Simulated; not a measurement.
# Tl2Cr2S4, PBE: a self-consistent calculation at fixed positions

Program: an electronic-structure code (development build), plane waves with its own PAW datasets. The cell is a known structure type with other elements put in, at an estimated volume. It was generated, and needn't be a real material.

## Input

Lengths are in Å, energies in eV and positions fractional. Keys for the starting density, mixing and convergence are left out.

```yaml
crystal:
  lattice:
    - [0.0, 5.82329683, 0.0]
    - [5.82329683, 0.0, 0.0]
    - [2.91164841, 2.91164841, -5.20172577]
  atoms:
    - { symbol: Tl, position: [0.0, 0.0, 0.0], spin: 0.0 }
    - { symbol: Tl, position: [0.75, 0.25, 0.5], spin: 0.0 }
    - { symbol: Cr, position: [0.5, 0.5, 0.0], spin: 3.0 }
    - { symbol: Cr, position: [0.25, 0.75, 0.5], spin: 3.0 }
    - { symbol: S, position: [0.375, 0.405, 0.75], spin: 0.0 }
    - { symbol: S, position: [0.595, 0.125, 0.25], spin: 0.0 }
    - { symbol: S, position: [0.875, 0.845, 0.75], spin: 0.0 }
    - { symbol: S, position: [0.155, 0.625, 0.25], spin: 0.0 }
kpoints:
  mp_grid: { grid: [4, 4, 4], shift: [0.0, 0.0, 0.5] }
magnetization:
  spin_polarized: true
scf:
  occupations: { method: fermi_dirac, width: 0.0201 }
hamiltonian:
  pseudopotentials: { kind: paw }
  xc: pbe
total_charge: -1
basis:
  ecutwfc: 420
```

## Result

- Free energy: -33243.5128 eV per cell, -4155.4391 eV per atom (its zero depends on the PAW datasets)
- Energy extrapolated to zero smearing: -33243.5102 eV per cell
- Valence electrons: 79
- k-points at the start of the run: 11
- Spin: collinear
- Total spin moment of the cell: about 7.2 μB

Electrons near each atom are the smooth valence density's integral over a sphere (radii in Å: Tl 1.40, Cr 1.40, S 1.32). The spheres may overlap, only waves up to 11 Å⁻¹ are summed, and the values aren't ionic charges. The spin moments are the program's own, from other spheres that don't overlap.

| Atom | Electrons | Spin moment, μB |
|---|---|---|
| Tl 1 | 11.53 | -0.04 |
| Tl 2 | 11.53 | -0.04 |
| Cr 3 | 13.45 | 3.07 |
| Cr 4 | 13.45 | 3.07 |
| S 5 | 5.56 | -0.07 |
| S 6 | 5.56 | -0.07 |
| S 7 | 5.56 | -0.07 |
| S 8 | 5.56 | -0.07 |

Long-wave Fourier components of the smooth valence density, as its integral over the cell times exp(-iG·r), in electrons:

| h k l | d, Å | Re | Im |
|---|---|---|---|
| 0 1 0 | 5.081 | -3.02 | 3.02 |
| 0 1 1 | 5.081 | -3.02 | -3.02 |
| 1 0 0 | 5.081 | -3.02 | -3.02 |
| 1 0 1 | 5.081 | -3.02 | 3.02 |
| 1 1 0 | 3.229 | 34.5 | 11.8 |
| 1 1 2 | 3.229 | 34.5 | -11.8 |
| 1 -1 1 | 3.229 | 34.5 | 11.8 |
| 1 -1 -1 | 3.229 | 34.5 | -11.8 |
| 0 1 2 | 2.979 | -1.77 | 1.77 |
| 0 1 -1 | 2.979 | -1.77 | -1.77 |
| 1 0 2 | 2.979 | -1.77 | -1.77 |
| 1 0 -1 | 2.979 | -1.77 | 1.77 |
| 0 2 1 | 2.912 | 22.2 | 0.00 |
| 2 0 1 | 2.912 | 22.2 | 0.00 |

This state isn't known to be the ground state.
